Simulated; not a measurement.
# I4Sb4Se8Mn3, r2SCAN: a self-consistent calculation at fixed positions

Program: an electronic-structure code (development build), plane waves with its own PAW datasets. The cell is a crystal's, with a point defect. It was generated, and needn't be a real material.

## Input

Lengths are in Å, energies in eV and positions fractional. Keys for the starting density, mixing and convergence are left out.

```yaml
crystal:
  lattice:
    - [0.014492, 8.070377, -0.014452]
    - [6.689829, -2.005638, -0.006767]
    - [0.240859, 0.01849, -10.098283]
  atoms:
    - { symbol: I, position: [0.200694, 0.752369, 0.915396] }
    - { symbol: I, position: [0.688798, 0.711687, 0.925848] }
    - { symbol: I, position: [0.366546, 0.282638, 0.061466] }
    - { symbol: I, position: [0.808586, 0.218693, 0.064024] }
    - { symbol: Sb, position: [0.155472, 0.599638, 0.325584] }
    - { symbol: Sb, position: [0.663507, 0.588411, 0.317232] }
    - { symbol: Sb, position: [0.352303, 0.411523, 0.682619] }
    - { symbol: Sb, position: [0.841971, 0.405101, 0.6812] }
    - { symbol: Se, position: [0.006242, 0.135144, 0.732235] }
    - { symbol: Se, position: [0.512095, 0.155814, 0.750075] }
    - { symbol: Se, position: [0.449917, 0.822083, 0.278389] }
    - { symbol: Se, position: [0.96336, 0.829888, 0.244729] }
    - { symbol: Se, position: [0.204145, 0.760613, 0.539013] }
    - { symbol: Se, position: [0.66736, 0.713743, 0.555188] }
    - { symbol: Se, position: [0.328139, 0.28451, 0.444112] }
    - { symbol: Se, position: [0.830125, 0.268808, 0.442017] }
    - { symbol: Mn, position: [0.479182, 0.993327, 0.487063], spin: 4.5 }
    - { symbol: Mn, position: [0.973028, 0.00101, 0.975051], spin: 4.5 }
    - { symbol: Mn, position: [0.459998, 0.987795, 0.984374], spin: 4.5 }
kpoints:
  mp_grid: { grid: [3, 3, 2], shift: [0.5, 0.0, 0.5] }
magnetization:
  spin_polarized: true
scf:
  occupations: { method: fermi_dirac }
hamiltonian:
  pseudopotentials: { kind: paw }
  xc: r2scan
basis:
  ecutwfc: 500
```

## Result

- Free energy: -111652.0906 eV per cell, -5876.4258 eV per atom (its zero depends on the PAW datasets)
- Energy extrapolated to zero smearing: -111651.9697 eV per cell
- Valence electrons: 301
- k-points at the start of the run: 9
- Spin: collinear

Electrons near each atom are the smooth valence density's integral over a sphere (radii in Å: I 1.40, Sb 1.40, Se 1.40, Mn 1.40). The spheres may overlap, only waves up to 11 Å⁻¹ are summed, and the values aren't ionic charges. The spin moments are the program's own, from other spheres that don't overlap.

| Atom | Electrons | Spin moment, μB |
|---|---|---|
| I 1 | 15.22 | 0.03 |
| I 2 | 15.15 | 0.05 |
| I 3 | 15.17 | 0.03 |
| I 4 | 15.18 | 0.02 |
| Sb 5 | 13.12 | 0.01 |
| Sb 6 | 12.97 | 0.01 |
| Sb 7 | 12.94 | 0.02 |
| Sb 8 | 12.91 | 0.03 |
| Se 9 | 14.97 | -0.09 |
| Se 10 | 15.08 | -0.02 |
| Se 11 | 15.19 | -0.06 |
| Se 12 | 15.02 | -0.07 |
| Se 13 | 15.15 | -0.06 |
| Se 14 | 14.98 | -0.04 |
| Se 15 | 15.01 | -0.06 |
| Se 16 | 14.90 | -0.07 |
| Mn 17 | 14.02 | 3.91 |
| Mn 18 | 14.03 | 4.10 |
| Mn 19 | 14.20 | 4.04 |

Long-wave Fourier components of the smooth valence density, as its integral over the cell times exp(-iG·r), in electrons:

| h k l | d, Å | Re | Im |
|---|---|---|---|
| 0 0 1 | 10.098 | -13.9 | 4.09 |
| 1 0 0 | 7.734 | -22.1 | -1.61 |
| 0 1 0 | 6.691 | 17.8 | 4.88 |
| 1 0 1 | 6.172 | 11.4 | 6.26 |
| 1 0 -1 | 6.108 | 11.8 | 5.98 |
| 1 -1 0 | 5.975 | -11.2 | -5.54 |
| 0 1 1 | 5.644 | 61.5 | 3.12 |
| 0 1 -1 | 5.514 | 2.49 | -7.95 |
| 1 -1 -1 | 5.175 | 14.2 | -7.95 |
| 1 -1 1 | 5.110 | 16.1 | 0.53 |
| 0 0 2 | 5.049 | 31.2 | 16.4 |
| 1 1 0 | 4.468 | 4.38 | -3.98 |
| 1 0 2 | 4.249 | -11.0 | -5.97 |
| 1 0 -2 | 4.207 | -24.4 | -0.64 |

This state isn't known to be the ground state.
